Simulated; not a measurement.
# Ca4O6Cu2, r2SCAN: a self-consistent calculation at fixed positions

Program: an electronic-structure code (development build), plane waves with its own PAW datasets. The cell matches entry 1525978 of the Crystallography Open Database, at 0.987 times its volume per atom.

## Input

Lengths are in Å, energies in eV and positions fractional. Keys for the starting density, mixing and convergence are left out.

```yaml
crystal:
  lattice:
    - [0.0, 3.74621407, 0.0]
    - [6.08772231, -1.87310704, 1.61874677]
    - [-12.17544463, 0.0, 3.23749353]
  atoms:
    - { symbol: Ca, position: [0.0805, 0.161, 0.4195] }
    - { symbol: Ca, position: [0.5805, 0.161, 0.9195] }
    - { symbol: Ca, position: [0.4195, 0.839, 0.0805] }
    - { symbol: Ca, position: [0.9195, 0.839, 0.5805] }
    - { symbol: O, position: [0.0, 0.0, 0.0] }
    - { symbol: O, position: [0.5, 0.0, 0.5] }
    - { symbol: Cu, position: [0.0, 0.0, 0.5] }
    - { symbol: Cu, position: [0.5, 0.0, 0.0] }
    - { symbol: O, position: [0.1695, 0.339, 0.3305] }
    - { symbol: O, position: [0.6695, 0.339, 0.8305] }
    - { symbol: O, position: [0.3305, 0.661, 0.1695] }
    - { symbol: O, position: [0.8305, 0.661, 0.6695] }
kpoints:
  mp_grid: { grid: [6, 6, 3], shift: [0.0, 0.0, 0.5] }
magnetization:
  spin_polarized: true
scf:
  occupations: { method: fermi_dirac }
hamiltonian:
  pseudopotentials: { kind: paw }
  xc: r2scan
basis:
  ecutwfc: 500
```

## Result

- Free energy: -23955.6104 eV per cell, -1996.3009 eV per atom (its zero depends on the PAW datasets)
- Energy extrapolated to zero smearing: -23955.5364 eV per cell
- Valence electrons: 114
- k-points at the start of the run: 34
- Spin: collinear
- Total spin moment of the cell: about 2.0 μB

Electrons near each atom are the smooth valence density's integral over a sphere (radii in Å: Ca 1.40, O 0.95, Cu 1.40). The spheres may overlap, only waves up to 11 Å⁻¹ are summed, and the values aren't ionic charges. The spin moments are the program's own, from other spheres that don't overlap.

| Atom | Electrons | Spin moment, μB |
|---|---|---|
| Ca 1 | 9.21 | 0.00 |
| Ca 2 | 9.21 | 0.00 |
| Ca 3 | 9.21 | 0.00 |
| Ca 4 | 9.21 | 0.00 |
| O 5 | 5.58 | 0.50 |
| O 6 | 5.58 | 0.50 |
| Cu 7 | 19.86 | 0.07 |
| Cu 8 | 19.86 | 0.07 |
| O 9 | 5.62 | 0.22 |
| O 10 | 5.62 | 0.22 |
| O 11 | 5.62 | 0.22 |
| O 12 | 5.62 | 0.22 |

Long-wave Fourier components of the smooth valence density, as its integral over the cell times exp(-iG·r), in electrons:

| h k l | d, Å | Re | Im |
|---|---|---|---|
| 0 1 -2 | 6.088 | 21.8 | 0.00 |
| 1 0 -1 | 3.581 | -24.1 | 0.00 |
| 1 -1 1 | 3.581 | -24.1 | 0.00 |
| 0 0 2 | 3.129 | 41.4 | 0.00 |
| 0 1 0 | 3.129 | 41.4 | 0.00 |
| 0 2 -4 | 3.044 | 12.6 | 0.00 |
| 1 1 -3 | 2.753 | -15.9 | 0.00 |
| 1 -2 3 | 2.753 | -15.9 | 0.00 |
| 0 1 -4 | 2.531 | 31.1 | 0.00 |
| 0 2 -2 | 2.531 | 31.1 | 0.00 |
| 1 0 1 | 2.450 | -53.1 | 0.00 |
| 1 -1 -1 | 2.450 | -53.1 | 0.00 |
| 1 0 -3 | 2.272 | -4.47 | 0.00 |
| 1 -1 3 | 2.272 | -4.47 | 0.00 |

This state isn't known to be the ground state.
